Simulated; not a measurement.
# Sn3Nb3Rh3, r2SCAN: a self-consistent calculation at fixed positions

Program: an electronic-structure code (development build), plane waves with its own PAW datasets. The cell is a slab in vacuum. It was generated, and needn't be a real material.

## Input

Lengths are in Å, energies in eV and positions fractional. Keys for the starting density, mixing and convergence are left out.

```yaml
crystal:
  lattice:
    - [4.172761, 0.0, 0.0]
    - [-2.089356, -3.61641, 0.0]
    - [0.0, 0.0, 19.205977]
  atoms:
    - { symbol: Sn, position: [0.521791, 0.426137, 0.159711] }
    - { symbol: Sn, position: [0.882303, 0.115375, 0.334337] }
    - { symbol: Sn, position: [0.205634, 0.782958, 0.519357] }
    - { symbol: Nb, position: [0.188864, 0.789344, 0.116587] }
    - { symbol: Nb, position: [0.521543, 0.446091, 0.289598] }
    - { symbol: Nb, position: [0.888872, 0.112461, 0.464918] }
    - { symbol: Rh, position: [0.541192, 0.446926, 0.019265] }
    - { symbol: Rh, position: [0.868181, 0.152418, 0.200267] }
    - { symbol: Rh, position: [0.185215, 0.784499, 0.376689] }
kpoints:
  mp_grid: { grid: [5, 5, 1], shift: [0.0, 0.0, 0.0] }
magnetization:
  spin_polarized: false
scf:
  occupations: { method: fermi_dirac }
  lower_state_search: "off"
hamiltonian:
  pseudopotentials: { kind: paw }
  xc: r2scan
basis:
  ecutwfc: 500
```

## Result

- Free energy: -51042.8106 eV per cell, -5671.4234 eV per atom (its zero depends on the PAW datasets)
- Energy extrapolated to zero smearing: -51042.6821 eV per cell
- Valence electrons: 132
- k-points at the start of the run: 13
- Spin: not polarised

Electrons near each atom are the smooth valence density's integral over a sphere (radii in Å: Sn 1.40, Nb 1.40, Rh 1.40). The spheres may overlap, only waves up to 11 Å⁻¹ are summed, and the values aren't ionic charges.

| Atom | Electrons |
|---|---|
| Sn 1 | 13.25 |
| Sn 2 | 13.24 |
| Sn 3 | 12.60 |
| Nb 4 | 11.36 |
| Nb 5 | 11.61 |
| Nb 6 | 11.44 |
| Rh 7 | 15.91 |
| Rh 8 | 16.72 |
| Rh 9 | 16.59 |

Long-wave Fourier components of the smooth valence density, as its integral over the cell times exp(-iG·r), in electrons:

| h k l | d, Å | Re | Im |
|---|---|---|---|
| 0 0 1 | 19.206 | -9.53 | -75.3 |
| 0 0 2 | 9.603 | 5.31 | -1.93 |
| 0 0 3 | 6.402 | -6.54 | -12.7 |
| 0 0 4 | 4.801 | 1.78 | -1.61 |
| 0 0 5 | 3.841 | 3.68 | 18.5 |
| 0 1 0 | 3.616 | -0.80 | -3.50 |
| 1 -1 0 | 3.616 | 0.05 | -2.85 |
| 1 0 0 | 3.613 | 2.82 | -1.68 |
| 0 1 1 | 3.554 | -33.7 | -13.4 |
| 0 1 -1 | 3.554 | -13.4 | -11.1 |
| 1 -1 1 | 3.553 | 24.8 | -14.4 |
| 1 -1 -1 | 3.553 | 15.5 | -8.30 |
| 1 0 1 | 3.551 | -19.4 | 6.22 |
| 1 0 -1 | 3.551 | -31.2 | 12.8 |

This state isn't known to be the ground state.
